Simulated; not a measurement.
# F6Cs2Au, a composed functional: a self-consistent calculation at fixed positions

Program: an electronic-structure code (development build), plane waves with its own PAW datasets. The cell is a known structure type with other elements put in, then strained and with its atoms displaced. It was generated, and needn't be a real material.

## Input

Lengths are in Å, energies in eV and positions fractional. Keys for the starting density, mixing and convergence are left out.

```yaml
crystal:
  lattice:
    - [-3.356582, 3.345, 4.779082]
    - [3.237882, -3.130582, 4.543372]
    - [3.222746, 2.996746, -4.627362]
  atoms:
    - { symbol: F, position: [0.201686, 0.210488, 0.014331] }
    - { symbol: F, position: [0.810369, 0.80045, 0.004779] }
    - { symbol: F, position: [0.197537, 0.174921, 0.391068] }
    - { symbol: F, position: [0.194377, 0.839096, 0.996228] }
    - { symbol: F, position: [0.778026, 0.786892, 0.574308] }
    - { symbol: F, position: [0.82885, 0.229577, 0.999076] }
    - { symbol: Cs, position: [0.74155, 0.22073, 0.480891] }
    - { symbol: Cs, position: [0.259642, 0.742429, 0.52519] }
    - { symbol: Au, position: [0.001274, 0.998121, 0.018808] }
kpoints:
  mp_grid: { grid: [4, 4, 4], shift: [0.5, 0.5, 0.0] }
magnetization:
  spin_polarized: false
scf:
  occupations: { method: fermi_dirac }
  lower_state_search: "off"
hamiltonian:
  pseudopotentials: { kind: paw }
  xc: { exchange: { b88: 0.62, rpw86: 0.38 }, correlation: lda }
basis:
  ecutwfc: 420
```

## Result

- Free energy: -29757.1535 eV per cell, -3306.3504 eV per atom (its zero depends on the PAW datasets)
- Energy extrapolated to zero smearing: -29757.0667 eV per cell
- Valence electrons: 79
- k-points at the start of the run: 32
- Spin: not polarised

Electrons near each atom are the smooth valence density's integral over a sphere (radii in Å: F 0.96, Cs 1.40, Au 1.40). The spheres may overlap, only waves up to 11 Å⁻¹ are summed, and the values aren't ionic charges.

| Atom | Electrons |
|---|---|
| F 1 | 6.77 |
| F 2 | 6.91 |
| F 3 | 7.02 |
| F 4 | 7.01 |
| F 5 | 6.73 |
| F 6 | 6.79 |
| Cs 7 | 6.70 |
| Cs 8 | 6.69 |
| Au 9 | 20.62 |

Long-wave Fourier components of the smooth valence density, as its integral over the cell times exp(-iG·r), in electrons:

| h k l | d, Å | Re | Im |
|---|---|---|---|
| 1 0 -1 | 5.366 | 28.8 | 1.13 |
| 1 0 0 | 5.353 | 28.0 | -0.32 |
| 0 1 0 | 5.246 | 28.7 | -0.29 |
| 0 1 -1 | 5.128 | 27.4 | 0.99 |
| 1 1 -1 | 4.656 | 18.7 | -2.22 |
| 1 -1 0 | 4.616 | 20.5 | -0.88 |
| 0 0 1 | 4.431 | 19.0 | -3.23 |
| 2 0 -1 | 3.365 | 14.8 | 3.28 |
| 1 1 0 | 3.235 | 11.3 | -3.59 |
| 1 -1 -1 | 3.228 | 13.2 | 1.44 |
| 0 2 -1 | 3.198 | 12.3 | 8.68 |
| 1 1 -2 | 3.185 | 10.5 | 0.03 |
| 1 -1 1 | 3.166 | 11.7 | -5.16 |
| 2 1 -1 | 2.840 | 9.67 | 0.39 |

This state isn't known to be the ground state.
